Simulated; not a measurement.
# Al4O8H4, r2SCAN: a self-consistent calculation at fixed positions

Program: an electronic-structure code (development build), plane waves with its own PAW datasets. The cell is disordered. It was generated, and needn't be a real material.

## Input

Lengths are in Å, energies in eV and positions fractional. Keys for the starting density, mixing and convergence are left out.

```yaml
crystal:
  lattice:
    - [5.168204, 0.071637, 1.083056]
    - [-0.037535, 4.657618, 0.528245]
    - [-0.644923, -0.686049, 4.954519]
  atoms:
    - { symbol: Al, position: [0.998737, 0.359869, 0.493685] }
    - { symbol: Al, position: [0.728317, 0.044569, 0.822741] }
    - { symbol: Al, position: [0.6171, 0.553273, 0.032503] }
    - { symbol: Al, position: [0.18161, 0.696551, 0.848297] }
    - { symbol: O, position: [0.010087, 0.883545, 0.500237] }
    - { symbol: O, position: [0.326785, 0.143527, 0.979323] }
    - { symbol: O, position: [0.021697, 0.003151, 0.159969] }
    - { symbol: O, position: [0.593649, 0.493398, 0.495127] }
    - { symbol: O, position: [0.712107, 0.164094, 0.253097] }
    - { symbol: O, position: [0.468482, 0.901515, 0.31225] }
    - { symbol: O, position: [0.384374, 0.282583, 0.306538] }
    - { symbol: O, position: [0.344069, 0.072679, 0.62333] }
    - { symbol: H, position: [0.943294, 0.660746, 0.164314] }
    - { symbol: H, position: [0.954584, 0.378983, 0.929068] }
    - { symbol: H, position: [0.510754, 0.769384, 0.659285] }
    - { symbol: H, position: [0.170497, 0.732912, 0.2552] }
kpoints:
  mp_grid: { grid: [4, 4, 4], shift: [0.0, 0.5, 0.5] }
magnetization:
  spin_polarized: false
scf:
  occupations: { method: fermi_dirac, width: 0.0877 }
  lower_state_search: "off"
hamiltonian:
  pseudopotentials: { kind: paw }
  xc: r2scan
basis:
  ecutwfc: 500
```

## Result

- Free energy: -6741.2157 eV per cell, -421.3260 eV per atom (its zero depends on the PAW datasets)
- Energy extrapolated to zero smearing: -6741.1450 eV per cell
- Valence electrons: 64
- k-points at the start of the run: 32
- Spin: not polarised

Electrons near each atom are the smooth valence density's integral over a sphere (radii in Å: Al 1.40, O 0.95, H 0.66). The spheres may overlap, only waves up to 11 Å⁻¹ are summed, and the values aren't ionic charges.

| Atom | Electrons |
|---|---|
| Al 1 | 2.04 |
| Al 2 | 2.16 |
| Al 3 | 2.21 |
| Al 4 | 2.19 |
| O 5 | 5.60 |
| O 6 | 5.52 |
| O 7 | 5.56 |
| O 8 | 5.52 |
| O 9 | 5.56 |
| O 10 | 5.47 |
| O 11 | 5.52 |
| O 12 | 5.52 |
| H 13 | 0.63 |
| H 14 | 0.61 |
| H 15 | 0.57 |
| H 16 | 0.53 |

Long-wave Fourier components of the smooth valence density, as the integral over the cell of the density times exp(-iG·r), in electrons:

| h k l | d, Å | Re | Im |
|---|---|---|---|
| 1 0 0 | 5.264 | -7.80 | -5.58 |
| 0 0 1 | 5.027 | -8.01 | -13.6 |
| 0 1 0 | 4.684 | 15.4 | -7.66 |
| 1 0 1 | 3.780 | 7.75 | -0.04 |
| 1 1 0 | 3.554 | 1.47 | -0.08 |
| 1 0 -1 | 3.506 | 1.42 | -3.83 |
| 0 1 -1 | 3.472 | 5.03 | 0.70 |
| 1 -1 0 | 3.447 | 5.97 | -14.2 |
| 0 1 1 | 3.384 | -1.72 | -8.79 |
| 1 1 1 | 2.946 | 0.70 | -5.22 |
| 1 -1 1 | 2.938 | -0.15 | 4.66 |
| 1 1 -1 | 2.860 | -9.83 | 5.16 |
| 1 -1 -1 | 2.757 | -4.05 | 3.46 |
| 2 0 0 | 2.632 | 7.12 | 5.15 |

This state isn't known to be the ground state.
